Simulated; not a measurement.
# Mg2Na2Sb2, PBE: a self-consistent calculation at fixed positions

Program: an electronic-structure code (development build), plane waves with its own PAW datasets. The cell is a known structure type with other elements put in, at an estimated volume. It was generated, and needn't be a real material.

## Input

Lengths are in Å, energies in eV and positions fractional. Keys for the starting density, mixing and convergence are left out.

```yaml
crystal:
  lattice:
    - [4.533775, 0.0, 0.0]
    - [0.0, 4.533775, 0.0]
    - [0.0, 0.0, 7.727768]
  atoms:
    - { symbol: Mg, position: [0.0, 0.0, 0.0] }
    - { symbol: Mg, position: [0.5, 0.5, 0.0] }
    - { symbol: Na, position: [0.5, 0.0, 0.6456] }
    - { symbol: Na, position: [0.0, 0.5, 0.3544] }
    - { symbol: Sb, position: [0.5, 0.0, 0.2001] }
    - { symbol: Sb, position: [0.0, 0.5, 0.7999] }
kpoints:
  mp_grid: { grid: [4, 4, 3], shift: [0.0, 0.0, 0.0] }
magnetization:
  spin_polarized: false
scf:
  occupations: { method: fermi_dirac }
  lower_state_search: "off"
hamiltonian:
  pseudopotentials: { kind: paw }
  xc: pbe
basis:
  ecutwfc: 420
```

## Result

- Free energy: -19792.0335 eV per cell, -3298.6723 eV per atom (its zero depends on the PAW datasets)
- Energy extrapolated to zero smearing: -19792.0332 eV per cell
- Valence electrons: 68
- k-points at the start of the run: 12
- Spin: not polarised

Electrons near each atom are the smooth valence density's integral over a sphere (radii in Å: Mg 1.40, Na 1.40, Sb 1.40). The spheres may overlap, only waves up to 11 Å⁻¹ are summed, and the values aren't ionic charges.

| Atom | Electrons |
|---|---|
| Mg 1 | 9.11 |
| Mg 2 | 9.11 |
| Na 3 | 8.18 |
| Na 4 | 8.18 |
| Sb 5 | 13.33 |
| Sb 6 | 13.33 |

Long-wave Fourier components of the smooth valence density, as its integral over the cell times exp(-iG·r), in electrons:

| h k l | d, Å | Re | Im |
|---|---|---|---|
| 0 0 1 | 7.728 | 16.8 | 0.00 |
| 0 1 1 | 3.910 | 0.00 | -9.13 |
| 0 1 -1 | 3.910 | 0.00 | 9.13 |
| 1 0 1 | 3.910 | 0.00 | 9.13 |
| 1 0 -1 | 3.910 | 0.00 | -9.13 |
| 0 0 2 | 3.864 | -5.50 | 0.00 |
| 1 1 0 | 3.206 | -17.9 | 0.00 |
| 1 -1 0 | 3.206 | -17.9 | 0.00 |
| 1 1 1 | 2.961 | 16.7 | 0.00 |
| 1 1 -1 | 2.961 | 16.7 | 0.00 |
| 1 -1 1 | 2.961 | 16.7 | 0.00 |
| 1 -1 -1 | 2.961 | 16.7 | 0.00 |
| 0 1 2 | 2.941 | 0.00 | -23.0 |
| 0 1 -2 | 2.941 | 0.00 | 23.0 |

This state isn't known to be the ground state.
